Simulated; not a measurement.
# Si2O6Na4, BLYP: a self-consistent calculation at fixed positions

Program: an electronic-structure code (development build), plane waves with its own PAW datasets. The cell is strained, with displaced atoms. It was generated, and needn't be a real material.

## Input

Lengths are in Å, energies in eV and positions fractional. Keys for the starting density, mixing and convergence are left out.

```yaml
crystal:
  lattice:
    - [0.015729, 5.976985, -0.030122]
    - [4.976571, -2.974867, 0.07002]
    - [-0.050691, 0.024067, -4.844571]
  atoms:
    - { symbol: Si, position: [0.171101, 0.001804, 0.446057] }
    - { symbol: Si, position: [0.832753, 0.982395, 0.917302] }
    - { symbol: O, position: [0.416621, 0.270163, 0.509155] }
    - { symbol: O, position: [0.592656, 0.741265, 0.019358] }
    - { symbol: O, position: [0.169344, 0.763349, 0.499904] }
    - { symbol: O, position: [0.845004, 0.239574, 0.001165] }
    - { symbol: Na, position: [0.499683, 0.347299, 0.999654] }
    - { symbol: Na, position: [0.479124, 0.659637, 0.517538] }
    - { symbol: Na, position: [0.155013, 0.646097, 0.013483] }
    - { symbol: Na, position: [0.820786, 0.325274, 0.499532] }
    - { symbol: O, position: [0.082824, 0.999839, 0.118317] }
    - { symbol: O, position: [0.923642, 0.988398, 0.610969] }
kpoints:
  mp_grid: { grid: [4, 4, 4], shift: [0.5, 0.5, 0.5] }
magnetization:
  spin_polarized: false
scf:
  occupations: { method: fermi_dirac }
  lower_state_search: "off"
hamiltonian:
  pseudopotentials: { kind: paw }
  xc: blyp
basis:
  ecutwfc: 420
```

## Result

- Free energy: -10664.0036 eV per cell, -888.6670 eV per atom (its zero depends on the PAW datasets)
- Energy extrapolated to zero smearing: -10664.0036 eV per cell
- Valence electrons: 80
- k-points at the start of the run: 32
- Spin: not polarised

Electrons near each atom are the smooth valence density's integral over a sphere (radii in Å: Si 1.40, O 0.95, Na 1.40). The spheres may overlap, only waves up to 11 Å⁻¹ are summed, and the values aren't ionic charges.

| Atom | Electrons |
|---|---|
| Si 1 | 8.82 |
| Si 2 | 8.51 |
| O 3 | 5.93 |
| O 4 | 5.95 |
| O 5 | 6.03 |
| O 6 | 5.94 |
| Na 7 | 8.57 |
| Na 8 | 8.59 |
| Na 9 | 8.51 |
| Na 10 | 8.43 |
| O 11 | 5.94 |
| O 12 | 6.06 |

Long-wave Fourier components of the smooth valence density, as the integral over the cell of the density times exp(-iG·r), in electrons:

| h k l | d, Å | Re | Im |
|---|---|---|---|
| 1 0 0 | 5.138 | 0.48 | -0.68 |
| 1 -1 0 | 5.113 | 2.24 | 0.53 |
| 0 1 0 | 4.984 | -1.54 | 0.08 |
| 0 0 1 | 4.843 | -0.27 | -0.09 |
| 1 -1 1 | 3.551 | -2.80 | 2.21 |
| 1 0 -1 | 3.529 | 5.17 | 2.07 |
| 1 0 1 | 3.520 | -2.84 | 0.28 |
| 0 1 -1 | 3.511 | -1.69 | -0.01 |
| 1 -1 -1 | 3.482 | 4.79 | 0.16 |
| 0 1 1 | 3.437 | -0.89 | -0.13 |
| 2 -1 0 | 2.988 | -25.0 | -0.72 |
| 1 1 0 | 2.911 | 26.7 | 1.36 |
| 1 -2 0 | 2.897 | 23.2 | -0.58 |
| 2 0 0 | 2.569 | 9.85 | 0.64 |

This state isn't known to be the ground state.
